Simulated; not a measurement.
# O6TaYBa2, PBE: a self-consistent calculation at fixed positions

Program: an electronic-structure code (development build), plane waves with its own PAW datasets. The cell is strained, with displaced atoms. It was generated, and needn't be a real material.

## Input

Lengths are in Å, energies in eV and positions fractional. Keys for the starting density, mixing and convergence are left out.

```yaml
crystal:
  lattice:
    - [-0.012356, 6.08841, -0.010786]
    - [6.015477, -0.012356, 0.028325]
    - [2.981473, 3.045676, -4.282089]
  atoms:
    - { symbol: O, position: [0.281208, 0.238143, 0.016388] }
    - { symbol: O, position: [0.241481, 0.721533, 0.997538] }
    - { symbol: O, position: [0.715385, 0.754643, 0.002406] }
    - { symbol: O, position: [0.770043, 0.292254, 0.973683] }
    - { symbol: Ta, position: [0.500846, 0.492075, 0.012164] }
    - { symbol: O, position: [0.268234, 0.268185, 0.441725] }
    - { symbol: O, position: [0.727354, 0.715235, 0.548424] }
    - { symbol: "Y", position: [0.009196, 0.998363, 0.986694] }
    - { symbol: Ba, position: [0.719204, 0.217638, 0.538307] }
    - { symbol: Ba, position: [0.236872, 0.740718, 0.505878] }
kpoints:
  mp_grid: { grid: [4, 4, 4], shift: [0.0, 0.5, 0.0] }
magnetization:
  spin_polarized: false
scf:
  occupations: { method: fermi_dirac, width: 0.085 }
  lower_state_search: "off"
hamiltonian:
  pseudopotentials: { kind: paw }
  xc: pbe
basis:
  ecutwfc: 420
```

## Result

- Free energy: -29100.9714 eV per cell, -2910.0971 eV per atom (its zero depends on the PAW datasets)
- Energy extrapolated to zero smearing: -29100.9714 eV per cell
- Valence electrons: 80
- k-points at the start of the run: 32
- Spin: not polarised

Electrons near each atom are the smooth valence density's integral over a sphere (radii in Å: O 0.95, Ta 1.40, Y 1.40, Ba 1.40). The spheres may overlap, only waves up to 11 Å⁻¹ are summed, and the values aren't ionic charges.

| Atom | Electrons |
|---|---|
| O 1 | 5.71 |
| O 2 | 5.69 |
| O 3 | 5.72 |
| O 4 | 5.70 |
| Ta 5 | 11.97 |
| O 6 | 5.79 |
| O 7 | 5.69 |
| Y 8 | 9.04 |
| Ba 9 | 7.35 |
| Ba 10 | 7.35 |

Long-wave Fourier components of the smooth valence density, as the integral over the cell of the density times exp(-iG·r), in electrons:

| h k l | d, Å | Re | Im |
|---|---|---|---|
| 1 0 1 | 4.974 | -7.09 | 0.94 |
| 1 0 0 | 4.957 | -5.06 | -0.55 |
| 0 1 0 | 4.947 | -4.42 | -0.19 |
| 0 1 1 | 4.904 | -4.68 | 0.68 |
| 0 0 1 | 4.291 | 16.2 | 1.51 |
| 1 -1 0 | 4.288 | 15.1 | -1.68 |
| 1 1 1 | 4.270 | 15.4 | -0.05 |
| 1 -1 1 | 3.047 | 9.98 | -3.16 |
| 2 0 1 | 3.044 | 10.6 | 0.91 |
| 1 1 0 | 3.033 | 9.37 | 0.29 |
| 1 1 2 | 3.021 | 10.3 | 0.47 |
| 1 -1 -1 | 3.019 | 9.63 | 2.13 |
| 0 2 1 | 3.008 | 9.93 | 2.88 |
| 2 -1 1 | 2.599 | -5.65 | 0.87 |

This state isn't known to be the ground state.
